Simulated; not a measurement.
# NiV2Se4GdInPd2, r2SCAN: a self-consistent calculation at fixed positions

Program: an electronic-structure code (development build), plane waves with its own PAW datasets. The cell is a stack of two films. It was generated, and needn't be a real material.

## Input

Lengths are in Å, energies in eV and positions fractional. Keys for the starting density, mixing and convergence are left out.

```yaml
crystal:
  lattice:
    - [4.243298, -0.056617, -0.036073]
    - [2.071966, 3.672482, 0.003208]
    - [-0.124719, 0.083703, 14.761007]
  atoms:
    - { symbol: Ni, position: [0.119211, 0.535163, 0.29206] }
    - { symbol: V, position: [0.165979, 0.393801, 0.151713] }
    - { symbol: V, position: [0.014656, 0.656288, 0.446641] }
    - { symbol: Se, position: [0.764004, 0.157547, 0.079843] }
    - { symbol: Se, position: [0.389181, 0.903955, 0.500459] }
    - { symbol: Se, position: [0.731808, 0.191954, 0.351538] }
    - { symbol: Se, position: [0.470492, 0.828382, 0.223816] }
    - { symbol: Gd, position: [0.587843, 0.729614, 0.734769] }
    - { symbol: In, position: [0.293704, 0.32862, 0.914115] }
    - { symbol: Pd, position: [0.251356, 0.402394, 0.640322] }
    - { symbol: Pd, position: [0.916989, 0.038046, 0.82725] }
kpoints:
  mp_grid: { grid: [5, 5, 2], shift: [0.0, 0.5, 0.0] }
magnetization:
  spin_polarized: false
scf:
  occupations: { method: fermi_dirac }
  lower_state_search: standard
hamiltonian:
  pseudopotentials: { kind: paw }
  xc: r2scan
basis:
  ecutwfc: 500
```

## Result

- Free energy: -62515.3470 eV per cell, -5683.2134 eV per atom (its zero depends on the PAW datasets)
- Energy extrapolated to zero smearing: -62515.1345 eV per cell
- Valence electrons: 175
- k-points at the start of the run: 26
- Spin: not polarised

Electrons near each atom are the smooth valence density's integral over a sphere (radii in Å: Ni 1.38, V 1.40, Se 1.40, Gd 1.40, In 1.40, Pd 1.40). The spheres may overlap, only waves up to 11 Å⁻¹ are summed, and the values aren't ionic charges.

| Atom | Electrons |
|---|---|
| Ni 1 | 17.97 |
| V 2 | 12.30 |
| V 3 | 12.15 |
| Se 4 | 15.05 |
| Se 5 | 15.13 |
| Se 6 | 15.12 |
| Se 7 | 15.19 |
| Gd 8 | 15.95 |
| In 9 | 11.37 |
| Pd 10 | 17.24 |
| Pd 11 | 17.41 |

Long-wave Fourier components of the smooth valence density, as its integral over the cell times exp(-iG·r), in electrons:

| h k l | d, Å | Re | Im |
|---|---|---|---|
| 0 0 1 | 14.759 | -11.8 | -14.1 |
| 0 0 2 | 7.379 | -27.8 | 6.16 |
| 0 0 3 | 4.920 | -9.15 | -4.78 |
| 1 0 0 | 3.723 | 2.04 | -13.7 |
| 0 1 0 | 3.700 | -3.79 | -5.22 |
| 0 0 4 | 3.690 | -2.21 | -3.89 |
| 1 1 0 | 3.638 | -12.9 | 21.6 |
| 1 0 -1 | 3.627 | 5.48 | 19.7 |
| 0 1 1 | 3.598 | 6.32 | -14.5 |
| 1 0 1 | 3.593 | 3.69 | 7.01 |
| 0 1 -1 | 3.579 | 9.90 | -31.6 |
| 1 1 -1 | 3.540 | 3.53 | -0.23 |
| 1 1 1 | 3.525 | 21.7 | 7.17 |
| 1 0 -2 | 3.351 | 15.0 | -20.1 |

This state isn't known to be the ground state.
